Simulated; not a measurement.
# Sn4Cu4La2, r2SCAN: a self-consistent calculation at fixed positions

Program: an electronic-structure code (development build), plane waves with its own PAW datasets. The cell is a slab in vacuum. It was generated, and needn't be a real material.

## Input

Lengths are in Å, energies in eV and positions fractional. Keys for the starting density, mixing and convergence are left out.

```yaml
crystal:
  lattice:
    - [4.614099, 0.0, 0.0]
    - [0.063414, 4.635694, 0.0]
    - [0.0, 0.0, 25.55581043]
  atoms:
    - { symbol: Sn, position: [0.012869, 0.510815, 0.37021134] }
    - { symbol: Sn, position: [0.438233, 0.02834, 0.47688253] }
    - { symbol: Cu, position: [0.919949, 0.51582, 0.66739462], spin: 1.0 }
    - { symbol: Cu, position: [0.426307, 0.954214, 0.57364256], spin: 1.0 }
    - { symbol: La, position: [0.969823, 0.553388, 0.51626728] }
    - { symbol: La, position: [0.549854, 0.956776, 0.33260538] }
    - { symbol: Sn, position: [0.864244, 0.006557, 0.60838074] }
    - { symbol: Sn, position: [0.44661, 0.553086, 0.62437449] }
    - { symbol: Cu, position: [0.969246, 0.988654, 0.41529234], spin: 1.0 }
    - { symbol: Cu, position: [0.449731, 0.573206, 0.41964487], spin: 1.0 }
kpoints:
  mp_grid: { grid: [4, 4, 1], shift: [0.5, 0.5, 0.0] }
magnetization:
  spin_polarized: true
scf:
  occupations: { method: fermi_dirac }
hamiltonian:
  pseudopotentials: { kind: paw }
  xc: r2scan
efield:
  axis: 3
  dipole_correction: true
  amplitude: -0.246
basis:
  ecutwfc: 500
```

## Result

- Free energy: -63208.5921 eV per cell, -6320.8592 eV per atom (its zero depends on the PAW datasets)
- Energy extrapolated to zero smearing: -63208.5166 eV per cell
- Valence electrons: 154
- k-points at the start of the run: 8
- Spin: collinear, with every site's spin moment under 0.01 μB

Electrons near each atom are the smooth valence density's integral over a sphere (radii in Å: Sn 1.40, Cu 1.40, La 1.40). The spheres may overlap, only waves up to 11 Å⁻¹ are summed, and the values aren't ionic charges.

| Atom | Electrons |
|---|---|
| Sn 1 | 12.46 |
| Sn 2 | 12.43 |
| Cu 3 | 18.40 |
| Cu 4 | 19.10 |
| La 5 | 8.16 |
| La 6 | 8.17 |
| Sn 7 | 12.47 |
| Sn 8 | 12.47 |
| Cu 9 | 18.60 |
| Cu 10 | 18.64 |

Long-wave Fourier components of the smooth valence density, as its integral over the cell times exp(-iG·r), in electrons:

| h k l | d, Å | Re | Im |
|---|---|---|---|
| 0 0 1 | 25.556 | -119 | 4.31 |
| 0 0 2 | 12.778 | 40.7 | -1.36 |
| 0 0 3 | 8.519 | 28.0 | -9.06 |
| 0 0 4 | 6.389 | -52.4 | 19.0 |
| 0 0 5 | 5.111 | 39.0 | -18.9 |
| 0 1 0 | 4.636 | 1.56 | 21.1 |
| 1 0 0 | 4.614 | -1.82 | 1.48 |
| 0 1 1 | 4.561 | -8.54 | -25.2 |
| 0 1 -1 | 4.561 | -8.61 | -7.93 |
| 1 0 1 | 4.540 | 0.05 | 5.29 |
| 1 0 -1 | 4.540 | 13.5 | 0.86 |
| 0 1 2 | 4.358 | 21.5 | 7.85 |
| 0 1 -2 | 4.358 | 22.2 | 3.84 |
| 1 0 2 | 4.340 | -8.97 | -6.96 |

This state isn't known to be the ground state.
